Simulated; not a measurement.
# Mn2Ti2O6, r2SCAN: a self-consistent calculation at fixed positions

Program: an electronic-structure code (development build), plane waves with its own PAW datasets. The cell is strained, with displaced atoms. It was generated, and needn't be a real material.

## Input

Lengths are in Å, energies in eV and positions fractional. Keys for the starting density, mixing and convergence are left out.

```yaml
crystal:
  lattice:
    - [5.082089, 0.083255, 0.003686]
    - [-2.468943, 4.355592, 0.095085]
    - [-0.044651, -2.827758, 4.671987]
  atoms:
    - { symbol: Mn, position: [0.41675, 0.764636, 0.130893] }
    - { symbol: Mn, position: [0.68, 0.305406, 0.917389] }
    - { symbol: Ti, position: [0.162561, 0.302732, 0.461807] }
    - { symbol: Ti, position: [0.88999, 0.75357, 0.528449] }
    - { symbol: O, position: [0.549839, 0.550329, 0.730435] }
    - { symbol: O, position: [0.193037, 0.772739, 0.754795] }
    - { symbol: O, position: [0.919531, 0.164162, 0.759702] }
    - { symbol: O, position: [0.517601, 0.53009, 0.25143] }
    - { symbol: O, position: [0.794241, 0.215052, 0.278622] }
    - { symbol: O, position: [0.029895, 0.822641, 0.248882] }
kpoints:
  mp_grid: { grid: [4, 5, 4], shift: [0.0, 0.0, 0.5] }
magnetization:
  spin_polarized: false
scf:
  occupations: { method: fermi_dirac }
  lower_state_search: "off"
hamiltonian:
  pseudopotentials: { kind: paw }
  xc: r2scan
basis:
  ecutwfc: 500
```

## Result

- Free energy: -16231.4649 eV per cell, -1623.1465 eV per atom (its zero depends on the PAW datasets)
- Energy extrapolated to zero smearing: -16231.2925 eV per cell
- Valence electrons: 90
- k-points at the start of the run: 40
- Spin: not polarised

Electrons near each atom are the smooth valence density's integral over a sphere (radii in Å: Mn 1.40, Ti 1.40, O 0.95). The spheres may overlap, only waves up to 11 Å⁻¹ are summed, and the values aren't ionic charges.

| Atom | Electrons |
|---|---|
| Mn 1 | 14.78 |
| Mn 2 | 14.82 |
| Ti 3 | 11.82 |
| Ti 4 | 12.53 |
| O 5 | 5.73 |
| O 6 | 5.70 |
| O 7 | 5.84 |
| O 8 | 5.83 |
| O 9 | 5.78 |
| O 10 | 5.85 |

Long-wave Fourier components of the smooth valence density, as the integral over the cell of the density times exp(-iG·r), in electrons:

| h k l | d, Å | Re | Im |
|---|---|---|---|
| 0 0 1 | 4.733 | 0.02 | -3.40 |
| 1 0 0 | 4.284 | -1.35 | 6.97 |
| 1 -1 0 | 4.172 | -1.21 | 2.00 |
| 0 1 -1 | 4.145 | -8.68 | 0.33 |
| 0 1 0 | 3.811 | -8.51 | 3.95 |
| 1 0 -1 | 3.740 | -14.0 | 0.62 |
| 1 -1 1 | 3.666 | -13.0 | -1.64 |
| 1 0 1 | 2.809 | -23.3 | 9.28 |
| 1 -1 -1 | 2.776 | -25.9 | -0.26 |
| 0 1 -2 | 2.704 | -25.5 | -4.03 |
| 1 1 -1 | 2.574 | 22.4 | -11.3 |
| 2 -1 0 | 2.540 | 14.5 | -8.30 |
| 1 -2 1 | 2.502 | 19.7 | 3.09 |
| 0 1 1 | 2.434 | 7.30 | -2.73 |

This state isn't known to be the ground state. Spin polarisation was switched off, and a magnetic state may lie much lower.
